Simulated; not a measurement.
# Sr4Zn4As6, PBE: a self-consistent calculation at fixed positions

Program: an electronic-structure code (development build), plane waves with its own PAW datasets. The cell is strained, with displaced atoms. It was generated, and needn't be a real material.

## Input

Lengths are in Å, energies in eV and positions fractional. Keys for the starting density, mixing and convergence are left out.

```yaml
crystal:
  lattice:
    - [-0.051847, 4.311197, 0.059019]
    - [8.127692, -2.253898, -0.048591]
    - [-1.036055, 2.035077, -9.541009]
  atoms:
    - { symbol: Sr, position: [0.256835, 0.877126, 0.322278] }
    - { symbol: Sr, position: [0.70272, 0.124873, 0.666769] }
    - { symbol: Sr, position: [0.372405, 0.728929, 0.968032] }
    - { symbol: Sr, position: [0.623404, 0.272298, 0.029787] }
    - { symbol: Zn, position: [0.981859, 0.753896, 0.68269] }
    - { symbol: Zn, position: [0.971871, 0.254167, 0.32442] }
    - { symbol: Zn, position: [0.432778, 0.479434, 0.646864] }
    - { symbol: Zn, position: [0.565913, 0.515217, 0.371744] }
    - { symbol: As, position: [0.106384, 0.020107, 0.867269] }
    - { symbol: As, position: [0.938907, 0.986919, 0.107925] }
    - { symbol: As, position: [0.169198, 0.507416, 0.212834] }
    - { symbol: As, position: [0.870323, 0.466605, 0.801082] }
    - { symbol: As, position: [0.37518, 0.242152, 0.480373] }
    - { symbol: As, position: [0.575853, 0.767055, 0.542947] }
kpoints:
  mp_grid: { grid: [5, 3, 2], shift: [0.5, 0.0, 0.5] }
magnetization:
  spin_polarized: false
scf:
  occupations: { method: fermi_dirac }
  lower_state_search: "off"
hamiltonian:
  pseudopotentials: { kind: paw }
  xc: pbe
basis:
  ecutwfc: 420
```

## Result

- Free energy: -56599.7786 eV per cell, -4042.8413 eV per atom (its zero depends on the PAW datasets)
- Energy extrapolated to zero smearing: -56599.7737 eV per cell
- Valence electrons: 178
- k-points at the start of the run: 15
- Spin: not polarised

Electrons near each atom are the smooth valence density's integral over a sphere (radii in Å: Sr 1.40, Zn 1.40, As 1.40). The spheres may overlap, only waves up to 11 Å⁻¹ are summed, and the values aren't ionic charges.

| Atom | Electrons |
|---|---|
| Sr 1 | 8.08 |
| Sr 2 | 8.16 |
| Sr 3 | 8.04 |
| Sr 4 | 8.09 |
| Zn 5 | 11.23 |
| Zn 6 | 11.23 |
| Zn 7 | 11.34 |
| Zn 8 | 11.31 |
| As 9 | 14.20 |
| As 10 | 14.17 |
| As 11 | 14.19 |
| As 12 | 14.17 |
| As 13 | 14.26 |
| As 14 | 14.21 |

Long-wave Fourier components of the smooth valence density, as its integral over the cell times exp(-iG·r), in electrons:

| h k l | d, Å | Re | Im |
|---|---|---|---|
| 0 0 1 | 9.570 | -14.9 | 4.29 |
| 0 1 0 | 8.057 | -10.1 | -3.45 |
| 0 1 -1 | 6.503 | 27.6 | -1.52 |
| 0 1 1 | 5.872 | 5.84 | 2.20 |
| 0 0 2 | 4.785 | -7.87 | -0.77 |
| 0 1 -2 | 4.314 | 5.58 | 2.77 |
| 1 -1 1 | 4.094 | 8.30 | -2.55 |
| 1 -1 0 | 4.094 | 17.9 | 1.21 |
| 1 0 0 | 4.087 | 5.94 | -5.24 |
| 0 2 0 | 4.028 | 10.4 | 5.71 |
| 1 0 1 | 3.998 | 17.7 | -1.35 |
| 0 1 2 | 3.940 | 33.5 | -3.45 |
| 0 2 -1 | 3.858 | 25.1 | 0.88 |
| 0 2 1 | 3.583 | 33.5 | -2.01 |

This state isn't known to be the ground state.
